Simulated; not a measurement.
# Nb6In2, LDA +U: a self-consistent calculation at fixed positions

Program: an electronic-structure code (development build), plane waves with its own PAW datasets. The cell is a crystal's, with a point defect. It was generated, and needn't be a real material.

## Input

Lengths are in Å, energies in eV and positions fractional. Keys for the starting density, mixing and convergence are left out.

```yaml
crystal:
  lattice:
    - [5.468673, -0.009494, -0.003042]
    - [-0.009494, 5.507362, 0.007182]
    - [-0.003042, 0.007182, 5.506288]
  atoms:
    - { symbol: Nb, position: [0.258748, 0.966735, 0.462834] }
    - { symbol: Nb, position: [0.545088, 0.73634, 0.989544] }
    - { symbol: Nb, position: [0.728496, 0.986971, 0.507888] }
    - { symbol: Nb, position: [0.503221, 0.257342, 0.971158] }
    - { symbol: Nb, position: [0.017526, 0.472748, 0.738372] }
    - { symbol: In, position: [0.985916, 0.516612, 0.242492] }
    - { symbol: In, position: [0.997019, 0.014292, 0.988266] }
    - { symbol: Nb, position: [0.496263, 0.573917, 0.529138] }
kpoints:
  mp_grid: { grid: [4, 3, 3], shift: [0.0, 0.0, 0.0] }
magnetization:
  spin_polarized: false
scf:
  occupations: { method: tetrahedron }
  lower_state_search: "off"
hamiltonian:
  pseudopotentials: { kind: paw }
  xc: lda
  hubbard:
    projectors: all-electron-ortho-atomic
    sites: [{ species: Nb, l: d, u_eff: 3.16 }]
basis:
  ecutwfc: 420
```

## Result

- Free energy: -37544.2125 eV per cell, -4693.0266 eV per atom (its zero depends on the PAW datasets)
- Valence electrons: 104
- k-points at the start of the run: 19
- Spin: not polarised

Electrons near each atom are the smooth valence density's integral over a sphere (radii in Å: Nb 1.40, In 1.40). The spheres may overlap, only waves up to 11 Å⁻¹ are summed, and the values aren't ionic charges.

| Atom | Electrons |
|---|---|
| Nb 1 | 11.38 |
| Nb 2 | 11.34 |
| Nb 3 | 11.38 |
| Nb 4 | 11.22 |
| Nb 5 | 11.21 |
| In 6 | 11.69 |
| In 7 | 11.73 |
| Nb 8 | 11.55 |

Eigenvalues of the Hubbard occupation matrices (for one spin):

- Nb 1 4d: 0.32 0.38 0.41 0.47 0.56
- Nb 2 4d: 0.31 0.39 0.43 0.44 0.56
- Nb 3 4d: 0.32 0.37 0.39 0.48 0.58
- Nb 4 4d: 0.24 0.39 0.43 0.48 0.58
- Nb 5 4d: 0.31 0.37 0.43 0.48 0.56
- Nb 8 4d: 0.32 0.36 0.39 0.53 0.56

Long-wave Fourier components of the smooth valence density, as its integral over the cell times exp(-iG·r), in electrons:

| h k l | d, Å | Re | Im |
|---|---|---|---|
| 0 1 0 | 5.507 | -0.40 | 6.17 |
| 0 0 1 | 5.506 | 0.25 | 3.14 |
| 1 0 0 | 5.469 | -1.12 | 2.83 |
| 0 1 1 | 3.899 | 2.12 | -8.69 |
| 0 1 -1 | 3.889 | -4.18 | -5.19 |
| 1 -1 0 | 3.887 | 0.08 | 5.48 |
| 1 0 -1 | 3.882 | 3.26 | 6.52 |
| 1 0 1 | 3.878 | 1.58 | -0.66 |
| 1 1 0 | 3.874 | -2.53 | -4.72 |
| 1 -1 -1 | 3.180 | 12.2 | -6.91 |
| 1 -1 1 | 3.172 | 1.53 | -0.15 |
| 1 1 1 | 3.170 | -0.44 | 4.75 |
| 1 1 -1 | 3.167 | 2.91 | 0.12 |
| 0 2 0 | 2.754 | 22.8 | -2.52 |

This state isn't known to be the ground state.
